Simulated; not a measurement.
# Sn2Se6Ce4, BLYP: a self-consistent calculation at fixed positions

Program: an electronic-structure code (development build), plane waves with its own PAW datasets. The cell is a known structure type with other elements put in, at an estimated volume. It was generated, and needn't be a real material.

## Input

Lengths are in Å, energies in eV and positions fractional. Keys for the starting density, mixing and convergence are left out.

```yaml
crystal:
  lattice:
    - [0.0, 7.890928, 0.0]
    - [6.848787, -3.945464, 0.0]
    - [4.372001, 0.0, -7.287762]
  atoms:
    - { symbol: Sn, position: [0.15932, 0.4856, 0.8429] }
    - { symbol: Sn, position: [0.32628, 0.4856, 0.3429] }
    - { symbol: Se, position: [0.18079, 0.20634, 0.7315] }
    - { symbol: Se, position: [0.02555, 0.20634, 0.2315] }
    - { symbol: Se, position: [0.53428, 0.86988, 0.7212] }
    - { symbol: Se, position: [0.3356, 0.86988, 0.2212] }
    - { symbol: Se, position: [0.85252, 0.53364, 0.7492] }
    - { symbol: Se, position: [0.68112, 0.53364, 0.2492] }
    - { symbol: Ce, position: [0.496, 0.122, 0.84] }
    - { symbol: Ce, position: [0.626, 0.122, 0.34] }
    - { symbol: Ce, position: [0.783, 0.744, 0.897] }
    - { symbol: Ce, position: [0.961, 0.744, 0.397] }
kpoints:
  mp_grid: { grid: [3, 3, 3], shift: [0.0, 0.5, 0.5] }
magnetization:
  spin_polarized: false
scf:
  occupations: { method: fermi_dirac }
  lower_state_search: "off"
hamiltonian:
  pseudopotentials: { kind: paw }
  xc: blyp
basis:
  ecutwfc: 420
```

## Result

- Free energy: -71350.9527 eV per cell, -5945.9127 eV per atom (its zero depends on the PAW datasets)
- Energy extrapolated to zero smearing: -71350.2962 eV per cell
- Valence electrons: 172
- k-points at the start of the run: 10
- Spin: not polarised

Electrons near each atom are the smooth valence density's integral over a sphere (radii in Å: Sn 1.40, Se 1.40, Ce 1.40). The spheres may overlap, only waves up to 11 Å⁻¹ are summed, and the values aren't ionic charges.

| Atom | Electrons |
|---|---|
| Sn 1 | 12.19 |
| Sn 2 | 12.19 |
| Se 3 | 15.05 |
| Se 4 | 15.05 |
| Se 5 | 15.28 |
| Se 6 | 15.28 |
| Se 7 | 15.37 |
| Se 8 | 15.37 |
| Ce 9 | 9.42 |
| Ce 10 | 9.42 |
| Ce 11 | 9.50 |
| Ce 12 | 9.50 |

Long-wave Fourier components of the smooth valence density, as its integral over the cell times exp(-iG·r), in electrons:

| h k l | d, Å | Re | Im |
|---|---|---|---|
| 1 0 0 | 6.550 | -2.53 | -3.00 |
| 1 -1 0 | 6.550 | -2.53 | 3.00 |
| 0 1 0 | 5.873 | -11.9 | 2.66 |
| 1 0 1 | 5.762 | -0.12 | 3.89 |
| 1 -1 -1 | 5.762 | 0.12 | 3.89 |
| 1 0 -1 | 4.297 | 3.83 | -3.34 |
| 1 -1 1 | 4.297 | -3.83 | -3.34 |
| 0 1 2 | 4.217 | 3.40 | -7.74 |
| 1 1 1 | 3.951 | -15.2 | -59.8 |
| 1 -2 -1 | 3.951 | 15.2 | -59.8 |
| 2 -1 0 | 3.946 | 59.2 | 0.00 |
| 1 0 2 | 3.662 | 2.62 | 6.49 |
| 1 -1 -2 | 3.662 | 2.62 | -6.49 |
| 0 0 2 | 3.644 | -80.6 | 25.3 |

This state isn't known to be the ground state.
